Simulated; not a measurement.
# O2Se6Na6P2, PBE: a self-consistent calculation at fixed positions

Program: an electronic-structure code (development build), plane waves with its own PAW datasets. The cell is a known structure type with other elements put in, then strained and with its atoms displaced. It was generated, and needn't be a real material.

## Input

Lengths are in Å, energies in eV and positions fractional. Keys for the starting density, mixing and convergence are left out.

```yaml
crystal:
  lattice:
    - [5.182967, 6.017873, 0.183839]
    - [4.882755, -5.770593, 0.173187]
    - [-0.2227, -0.005473, -5.774006]
  atoms:
    - { symbol: O, position: [0.803479, 0.187777, 0.389743] }
    - { symbol: O, position: [0.194937, 0.791788, 0.887623] }
    - { symbol: Se, position: [0.623624, 0.396233, 0.731272] }
    - { symbol: Se, position: [0.386753, 0.619101, 0.23254] }
    - { symbol: Na, position: [0.308571, 0.087931, 0.744902] }
    - { symbol: Na, position: [0.680371, 0.913037, 0.252296] }
    - { symbol: Na, position: [0.908154, 0.689109, 0.753713] }
    - { symbol: Na, position: [0.089981, 0.317139, 0.254059] }
    - { symbol: Se, position: [0.684229, 0.943305, 0.782683] }
    - { symbol: Se, position: [0.313779, 0.033187, 0.278736] }
    - { symbol: Se, position: [0.041493, 0.314581, 0.774758] }
    - { symbol: Se, position: [0.956633, 0.691238, 0.270641] }
    - { symbol: P, position: [0.803508, 0.200154, 0.654077] }
    - { symbol: P, position: [0.221073, 0.804821, 0.152739] }
    - { symbol: Na, position: [0.371162, 0.634586, 0.723987] }
    - { symbol: Na, position: [0.633156, 0.374302, 0.217469] }
kpoints:
  mp_grid: { grid: [3, 3, 3], shift: [0.5, 0.0, 0.5] }
magnetization:
  spin_polarized: false
scf:
  occupations: { method: fermi_dirac }
  lower_state_search: "off"
hamiltonian:
  pseudopotentials: { kind: paw }
  xc: pbe
basis:
  ecutwfc: 420
```

## Result

- Free energy: -44389.6667 eV per cell, -2774.3542 eV per atom (its zero depends on the PAW datasets)
- Energy extrapolated to zero smearing: -44389.6666 eV per cell
- Valence electrons: 172
- k-points at the start of the run: 14
- Spin: not polarised

Electrons near each atom are the smooth valence density's integral over a sphere (radii in Å: O 0.95, Se 1.40, Na 1.40, P 1.39). The spheres may overlap, only waves up to 11 Å⁻¹ are summed, and the values aren't ionic charges.

| Atom | Electrons |
|---|---|
| O 1 | 5.88 |
| O 2 | 5.88 |
| Se 3 | 15.16 |
| Se 4 | 15.29 |
| Na 5 | 8.28 |
| Na 6 | 8.38 |
| Na 7 | 8.34 |
| Na 8 | 8.28 |
| Se 9 | 15.18 |
| Se 10 | 15.60 |
| Se 11 | 15.36 |
| Se 12 | 15.12 |
| P 13 | 6.56 |
| P 14 | 7.07 |
| Na 15 | 8.34 |
| Na 16 | 8.28 |

Long-wave Fourier components of the smooth valence density, as its integral over the cell times exp(-iG·r), in electrons:

| h k l | d, Å | Re | Im |
|---|---|---|---|
| 1 0 0 | 7.834 | -2.72 | 0.78 |
| 0 1 0 | 7.457 | -2.83 | 4.15 |
| 1 -1 0 | 5.889 | -14.5 | 1.20 |
| 0 0 1 | 5.763 | 0.52 | -0.02 |
| 1 1 0 | 5.018 | 0.63 | -4.05 |
| 1 0 -1 | 4.774 | 17.1 | -8.32 |
| 0 1 -1 | 4.687 | -16.7 | 11.2 |
| 1 0 1 | 4.520 | -16.7 | -5.90 |
| 0 1 1 | 4.442 | 14.5 | 7.35 |
| 1 -1 1 | 4.120 | -8.66 | 3.92 |
| 1 -1 -1 | 4.117 | 8.05 | -0.24 |
| 1 1 -1 | 3.931 | -1.94 | 2.45 |
| 2 0 0 | 3.917 | -10.8 | -0.07 |
| 0 2 0 | 3.728 | -8.78 | 2.86 |

This state isn't known to be the ground state.
